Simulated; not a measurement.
# AlMn3, a composed functional: a self-consistent calculation at fixed positions

Program: an electronic-structure code (development build), plane waves with its own PAW datasets. The cell is a known structure type with other elements put in, then strained and with its atoms displaced. It was generated, and needn't be a real material.

## Input

Lengths are in Å, energies in eV and positions fractional. Keys for the starting density, mixing and convergence are left out.

```yaml
crystal:
  lattice:
    - [-0.075874, 4.225367, 0.031539]
    - [4.011513, -0.075874, 0.113964]
    - [1.857405, 2.04419, -4.027745]
  atoms:
    - { symbol: Al, position: [0.923386, 0.981031, 0.062304] }
    - { symbol: Mn, position: [0.546396, 0.554769, 0.021367] }
    - { symbol: Mn, position: [0.215097, 0.771336, 0.527288] }
    - { symbol: Mn, position: [0.826111, 0.188099, 0.523692] }
kpoints:
  mp_grid: { grid: [5, 5, 5], shift: [0.5, 0.0, 0.0] }
magnetization:
  spin_polarized: false
scf:
  occupations: { method: fermi_dirac }
  lower_state_search: "off"
hamiltonian:
  pseudopotentials: { kind: paw }
  xc: { exchange: slater, correlation: pbe }
basis:
  ecutwfc: 420
```

## Result

- Free energy: -11938.6789 eV per cell, -2984.6697 eV per atom (its zero depends on the PAW datasets)
- Energy extrapolated to zero smearing: -11938.5271 eV per cell
- Valence electrons: 48
- k-points at the start of the run: 63
- Spin: not polarised

Electrons near each atom are the smooth valence density's integral over a sphere (radii in Å: Al 1.40, Mn 1.40). The spheres may overlap, only waves up to 11 Å⁻¹ are summed, and the values aren't ionic charges.

| Atom | Electrons |
|---|---|
| Al 1 | 2.06 |
| Mn 2 | 14.20 |
| Mn 3 | 14.22 |
| Mn 4 | 14.28 |

Long-wave Fourier components of the smooth valence density, as its integral over the cell times exp(-iG·r), in electrons:

| h k l | d, Å | Re | Im |
|---|---|---|---|
| 0 0 1 | 4.095 | -10.8 | 1.75 |
| 1 0 0 | 3.779 | -2.33 | 2.87 |
| 1 0 1 | 3.728 | -17.1 | 7.17 |
| 0 1 0 | 3.680 | -3.93 | 4.83 |
| 0 1 1 | 3.521 | -15.4 | 5.23 |
| 1 -1 0 | 2.962 | -5.51 | 5.01 |
| 1 1 1 | 2.853 | -12.2 | -3.72 |
| 1 -1 1 | 2.434 | 22.2 | -6.64 |
| 1 1 0 | 2.399 | 24.4 | -5.20 |
| 1 -1 -1 | 2.367 | 22.4 | 0.28 |
| 0 1 -1 | 2.317 | -12.4 | 0.62 |
| 1 0 -1 | 2.310 | -14.4 | 1.20 |
| 1 1 2 | 2.287 | 21.0 | -11.9 |
| 1 0 2 | 2.276 | -2.23 | 2.10 |

This state isn't known to be the ground state.
